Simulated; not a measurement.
# Cl8Ge4, r2SCAN: a self-consistent calculation at fixed positions

Program: an electronic-structure code (development build), plane waves with its own PAW datasets. The cell is a known structure type with other elements put in, at an estimated volume. It was generated, and needn't be a real material.

## Input

Lengths are in Å, energies in eV and positions fractional. Keys for the starting density, mixing and convergence are left out.

```yaml
crystal:
  lattice:
    - [5.742788, 0.0, 0.0]
    - [0.0, 5.9158, 0.0]
    - [0.0, 0.0, 9.758791]
  atoms:
    - { symbol: Cl, position: [0.541, 0.163, 0.996] }
    - { symbol: Cl, position: [0.959, 0.837, 0.496] }
    - { symbol: Cl, position: [0.041, 0.337, 0.004] }
    - { symbol: Cl, position: [0.459, 0.663, 0.504] }
    - { symbol: Ge, position: [0.274, 0.023, 0.13] }
    - { symbol: Ge, position: [0.226, 0.977, 0.63] }
    - { symbol: Ge, position: [0.774, 0.477, 0.87] }
    - { symbol: Ge, position: [0.726, 0.523, 0.37] }
    - { symbol: Cl, position: [0.378, 0.202, 0.385] }
    - { symbol: Cl, position: [0.122, 0.798, 0.885] }
    - { symbol: Cl, position: [0.878, 0.298, 0.615] }
    - { symbol: Cl, position: [0.622, 0.702, 0.115] }
kpoints:
  mp_grid: { grid: [3, 3, 2], shift: [0.5, 0.5, 0.0] }
magnetization:
  spin_polarized: false
scf:
  occupations: { method: fermi_dirac, width: 0.1405 }
  lower_state_search: "off"
hamiltonian:
  pseudopotentials: { kind: paw }
  xc: r2scan
basis:
  ecutwfc: 500
```

## Result

- Free energy: -25887.2760 eV per cell, -2157.2730 eV per atom (its zero depends on the PAW datasets)
- Energy extrapolated to zero smearing: -25887.2760 eV per cell
- Valence electrons: 112
- k-points at the start of the run: 8
- Spin: not polarised

Electrons near each atom are the smooth valence density's integral over a sphere (radii in Å: Cl 1.28, Ge 1.40). The spheres may overlap, only waves up to 11 Å⁻¹ are summed, and the values aren't ionic charges.

| Atom | Electrons |
|---|---|
| Cl 1 | 6.32 |
| Cl 2 | 6.32 |
| Cl 3 | 6.32 |
| Cl 4 | 6.32 |
| Ge 5 | 12.55 |
| Ge 6 | 12.55 |
| Ge 7 | 12.55 |
| Ge 8 | 12.55 |
| Cl 9 | 6.17 |
| Cl 10 | 6.17 |
| Cl 11 | 6.17 |
| Cl 12 | 6.17 |

Long-wave Fourier components of the smooth valence density, as the integral over the cell of the density times exp(-iG·r), in electrons:

| h k l | d, Å | Re | Im |
|---|---|---|---|
| 0 1 1 | 5.059 | 0.00 | -7.43 |
| 0 1 -1 | 5.059 | 0.00 | -7.43 |
| 1 0 1 | 4.949 | 0.00 | 15.0 |
| 1 0 -1 | 4.949 | 0.00 | -15.0 |
| 0 0 2 | 4.879 | 21.4 | 0.00 |
| 1 1 0 | 4.121 | 0.00 | -44.4 |
| 1 -1 0 | 4.121 | 0.00 | -44.4 |
| 1 1 1 | 3.796 | -10.4 | 12.4 |
| 1 1 -1 | 3.796 | -10.4 | -12.4 |
| 1 -1 1 | 3.796 | -10.4 | -12.4 |
| 1 -1 -1 | 3.796 | -10.4 | 12.4 |
| 0 1 2 | 3.764 | 0.00 | -36.0 |
| 0 1 -2 | 3.764 | 0.00 | 36.0 |
| 1 0 2 | 3.718 | -29.3 | 0.00 |

This state isn't known to be the ground state.
